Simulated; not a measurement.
# Pr2Cs2Cd2Se6, PBE: a self-consistent calculation at fixed positions

Program: an electronic-structure code (development build), plane waves with its own PAW datasets. The cell is disordered. It was generated, and needn't be a real material.

## Input

Lengths are in Å, energies in eV and positions fractional. Keys for the starting density, mixing and convergence are left out.

```yaml
crystal:
  lattice:
    - [6.846253, 1.82121, 0.66353]
    - [1.507282, 7.446249, 1.366258]
    - [0.169071, -0.746773, 8.324388]
  atoms:
    - { symbol: Pr, position: [0.638037, 0.018586, 0.08743] }
    - { symbol: Pr, position: [0.955387, 0.063793, 0.732612] }
    - { symbol: Cs, position: [0.516247, 0.407478, 0.403024] }
    - { symbol: Cs, position: [0.178095, 0.445283, 0.844002] }
    - { symbol: Cd, position: [0.48248, 0.687034, 0.015821] }
    - { symbol: Cd, position: [0.969508, 0.500688, 0.454126] }
    - { symbol: Se, position: [0.105266, 0.70564, 0.169588] }
    - { symbol: Se, position: [0.109068, 0.231987, 0.210436] }
    - { symbol: Se, position: [0.448996, 0.901347, 0.657679] }
    - { symbol: Se, position: [0.371227, 0.89358, 0.352643] }
    - { symbol: Se, position: [0.693153, 0.524617, 0.726516] }
    - { symbol: Se, position: [0.963007, 0.984391, 0.367855] }
kpoints:
  mp_grid: { grid: [3, 3, 2], shift: [0.5, 0.5, 0.5] }
magnetization:
  spin_polarized: false
scf:
  occupations: { method: fermi_dirac }
  lower_state_search: "off"
hamiltonian:
  pseudopotentials: { kind: paw }
  xc: pbe
basis:
  ecutwfc: 420
```

## Result

- Free energy: -74534.8581 eV per cell, -6211.2382 eV per atom (its zero depends on the PAW datasets)
- Energy extrapolated to zero smearing: -74534.2063 eV per cell
- Valence electrons: 180
- k-points at the start of the run: 9
- Spin: not polarised

Electrons near each atom are the smooth valence density's integral over a sphere (radii in Å: Pr 1.40, Cs 1.40, Cd 1.40, Se 1.40). The spheres may overlap, only waves up to 11 Å⁻¹ are summed, and the values aren't ionic charges.

| Atom | Electrons |
|---|---|
| Pr 1 | 10.37 |
| Pr 2 | 10.36 |
| Cs 3 | 6.70 |
| Cs 4 | 6.70 |
| Cd 5 | 18.66 |
| Cd 6 | 18.62 |
| Se 7 | 14.94 |
| Se 8 | 14.86 |
| Se 9 | 14.85 |
| Se 10 | 14.90 |
| Se 11 | 14.97 |
| Se 12 | 14.97 |

Long-wave Fourier components of the smooth valence density, as its integral over the cell times exp(-iG·r), in electrons:

| h k l | d, Å | Re | Im |
|---|---|---|---|
| 0 0 1 | 8.311 | -11.7 | -23.5 |
| 0 1 0 | 6.876 | 3.73 | 26.3 |
| 1 0 0 | 6.341 | 7.20 | -9.37 |
| 1 1 0 | 6.258 | 0.86 | -38.5 |
| 0 1 1 | 5.462 | -1.73 | -4.65 |
| 1 1 1 | 5.278 | 25.2 | 11.1 |
| 1 0 1 | 5.175 | -44.7 | -28.4 |
| 0 1 -1 | 5.147 | -5.64 | 22.8 |
| 1 0 -1 | 4.917 | 3.78 | 19.0 |
| 1 1 -1 | 4.760 | -6.47 | 11.7 |
| 0 0 2 | 4.155 | -15.6 | -1.82 |
| 1 -1 0 | 3.877 | -14.5 | 17.6 |
| 1 2 0 | 3.821 | 23.2 | 13.8 |
| 0 1 2 | 3.655 | -9.04 | 9.65 |

This state isn't known to be the ground state.
